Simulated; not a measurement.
# P2Ag6O8, PBE: a self-consistent calculation at fixed positions

Program: an electronic-structure code (development build), plane waves with its own PAW datasets. The cell is a slab in vacuum. It was generated, and needn't be a real material.

## Input

Lengths are in Å, energies in eV and positions fractional. Keys for the starting density, mixing and convergence are left out.

```yaml
crystal:
  lattice:
    - [5.780777, 0.0, 0.0]
    - [-0.363359, -8.138607, 0.0]
    - [0.0, 0.0, 20.27633858]
  atoms:
    - { symbol: P, position: [0.987141, 0.802809, 0.48268656] }
    - { symbol: P, position: [0.487013, 0.300373, 0.48226409] }
    - { symbol: Ag, position: [0.485224, 0.939095, 0.52852733] }
    - { symbol: Ag, position: [0.233726, 0.567803, 0.58079217] }
    - { symbol: Ag, position: [0.498805, 0.673737, 0.43183666] }
    - { symbol: Ag, position: [0.723719, 0.574797, 0.58012541] }
    - { symbol: Ag, position: [0.991442, 0.427646, 0.43053299] }
    - { symbol: Ag, position: [0.986549, 0.195147, 0.53312931] }
    - { symbol: O, position: [0.656225, 0.299886, 0.42266899] }
    - { symbol: O, position: [0.133302, 0.818565, 0.54311289] }
    - { symbol: O, position: [0.327371, 0.461762, 0.47909721] }
    - { symbol: O, position: [0.832129, 0.657818, 0.48047668] }
    - { symbol: O, position: [0.639476, 0.314259, 0.54437786] }
    - { symbol: O, position: [0.156934, 0.801159, 0.41920784] }
    - { symbol: O, position: [0.32593, 0.155226, 0.48017595] }
    - { symbol: O, position: [0.819759, 0.964223, 0.48087657] }
kpoints:
  mp_grid: { grid: [3, 3, 1], shift: [0.0, 0.0, 0.0] }
magnetization:
  spin_polarized: false
scf:
  occupations: { method: fermi_dirac }
  lower_state_search: "off"
hamiltonian:
  pseudopotentials: { kind: paw }
  xc: pbe
efield:
  axis: 3
  dipole_correction: true
basis:
  ecutwfc: 420
```

## Result

- Free energy: -51586.4623 eV per cell, -3224.1539 eV per atom (its zero depends on the PAW datasets)
- Energy extrapolated to zero smearing: -51586.3814 eV per cell
- Valence electrons: 172
- k-points at the start of the run: 5
- Spin: not polarised

Electrons near each atom are the smooth valence density's integral over a sphere (radii in Å: P 1.39, Ag 1.40, O 0.95). The spheres may overlap, only waves up to 11 Å⁻¹ are summed, and the values aren't ionic charges.

| Atom | Electrons |
|---|---|
| P 1 | 9.60 |
| P 2 | 9.62 |
| Ag 3 | 17.97 |
| Ag 4 | 17.90 |
| Ag 5 | 17.97 |
| Ag 6 | 17.93 |
| Ag 7 | 17.98 |
| Ag 8 | 17.90 |
| O 9 | 5.81 |
| O 10 | 5.91 |
| O 11 | 5.80 |
| O 12 | 6.00 |
| O 13 | 5.85 |
| O 14 | 5.72 |
| O 15 | 5.92 |
| O 16 | 5.72 |

Long-wave Fourier components of the smooth valence density, as its integral over the cell times exp(-iG·r), in electrons:

| h k l | d, Å | Re | Im |
|---|---|---|---|
| 0 0 1 | 20.276 | -159 | 3.07 |
| 0 0 2 | 10.138 | 125 | -5.29 |
| 0 1 0 | 8.139 | -33.1 | 13.1 |
| 0 1 1 | 7.553 | 25.3 | -11.9 |
| 0 1 -1 | 7.553 | 28.9 | -9.29 |
| 0 0 3 | 6.759 | -77.4 | 6.30 |
| 0 1 2 | 6.347 | -8.51 | 4.61 |
| 0 1 -2 | 6.347 | -13.5 | 3.36 |
| 1 0 0 | 5.775 | -0.96 | 0.65 |
| 1 0 1 | 5.554 | 1.18 | -0.82 |
| 1 0 -1 | 5.554 | 0.80 | -0.51 |
| 0 1 3 | 5.200 | -11.4 | 7.44 |
| 0 1 -3 | 5.200 | -8.74 | 1.53 |
| 0 0 4 | 5.069 | 29.3 | -6.36 |

This state isn't known to be the ground state.
